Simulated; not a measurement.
# O8W2Mn2, PBE: a self-consistent calculation at fixed positions

Program: an electronic-structure code (development build), plane waves with its own PAW datasets. The cell is disordered. It was generated, and needn't be a real material.

## Input

Lengths are in Å, energies in eV and positions fractional. Keys for the starting density, mixing and convergence are left out.

```yaml
crystal:
  lattice:
    - [5.137381, -0.087039, -0.599973]
    - [0.01509, 4.688389, -0.195515]
    - [0.046124, 0.433792, 5.733817]
  atoms:
    - { symbol: O, position: [0.817826, 0.750341, 0.459073] }
    - { symbol: O, position: [0.615727, 0.879287, 0.759953] }
    - { symbol: O, position: [0.211913, 0.753715, 0.026468] }
    - { symbol: O, position: [0.218769, 0.377987, 0.044433] }
    - { symbol: O, position: [0.909536, 0.693672, 0.804094] }
    - { symbol: O, position: [0.37599, 0.333271, 0.315674] }
    - { symbol: O, position: [0.354664, 0.062934, 0.860437] }
    - { symbol: O, position: [0.358721, 0.805242, 0.316286] }
    - { symbol: W, position: [0.300739, 0.531143, 0.668352] }
    - { symbol: W, position: [0.788809, 0.246659, 0.529251] }
    - { symbol: Mn, position: [0.89174, 0.076267, 0.034188] }
    - { symbol: Mn, position: [0.645228, 0.574263, 0.097585] }
kpoints:
  mp_grid: { grid: [4, 4, 3], shift: [0.5, 0.0, 0.0] }
magnetization:
  spin_polarized: false
scf:
  occupations: { method: fermi_dirac }
  lower_state_search: "off"
hamiltonian:
  pseudopotentials: { kind: paw }
  xc: pbe
basis:
  ecutwfc: 420
```

## Result

- Free energy: -33075.3930 eV per cell, -2756.2827 eV per atom (its zero depends on the PAW datasets)
- Energy extrapolated to zero smearing: -33075.1510 eV per cell
- Valence electrons: 106
- k-points at the start of the run: 24
- Spin: not polarised

Electrons near each atom are the smooth valence density's integral over a sphere (radii in Å: O 0.95, W 1.40, Mn 1.40). The spheres may overlap, only waves up to 11 Å⁻¹ are summed, and the values aren't ionic charges.

| Atom | Electrons |
|---|---|
| O 1 | 5.44 |
| O 2 | 5.51 |
| O 3 | 5.42 |
| O 4 | 5.48 |
| O 5 | 5.48 |
| O 6 | 5.46 |
| O 7 | 5.40 |
| O 8 | 5.38 |
| W 9 | 11.90 |
| W 10 | 11.85 |
| Mn 11 | 14.13 |
| Mn 12 | 14.16 |

Long-wave Fourier components of the smooth valence density, as its integral over the cell times exp(-iG·r), in electrons:

| h k l | d, Å | Re | Im |
|---|---|---|---|
| 0 0 1 | 5.713 | 13.6 | 2.36 |
| 1 0 0 | 5.142 | -4.07 | 7.38 |
| 0 1 0 | 4.690 | -7.64 | 5.12 |
| 1 0 -1 | 4.047 | 1.72 | -4.89 |
| 0 1 1 | 3.685 | 2.64 | 7.04 |
| 1 0 1 | 3.631 | 6.45 | 1.65 |
| 0 1 -1 | 3.567 | 7.64 | 0.60 |
| 1 -1 0 | 3.474 | 9.27 | 12.3 |
| 1 1 0 | 3.456 | 10.3 | 3.02 |
| 1 -1 -1 | 3.106 | 15.9 | 8.52 |
| 1 1 -1 | 3.023 | 12.8 | 2.07 |
| 1 1 1 | 2.895 | -5.86 | -15.7 |
| 0 0 2 | 2.857 | 12.5 | -9.66 |
| 1 -1 1 | 2.847 | 7.96 | -7.16 |

This state isn't known to be the ground state.
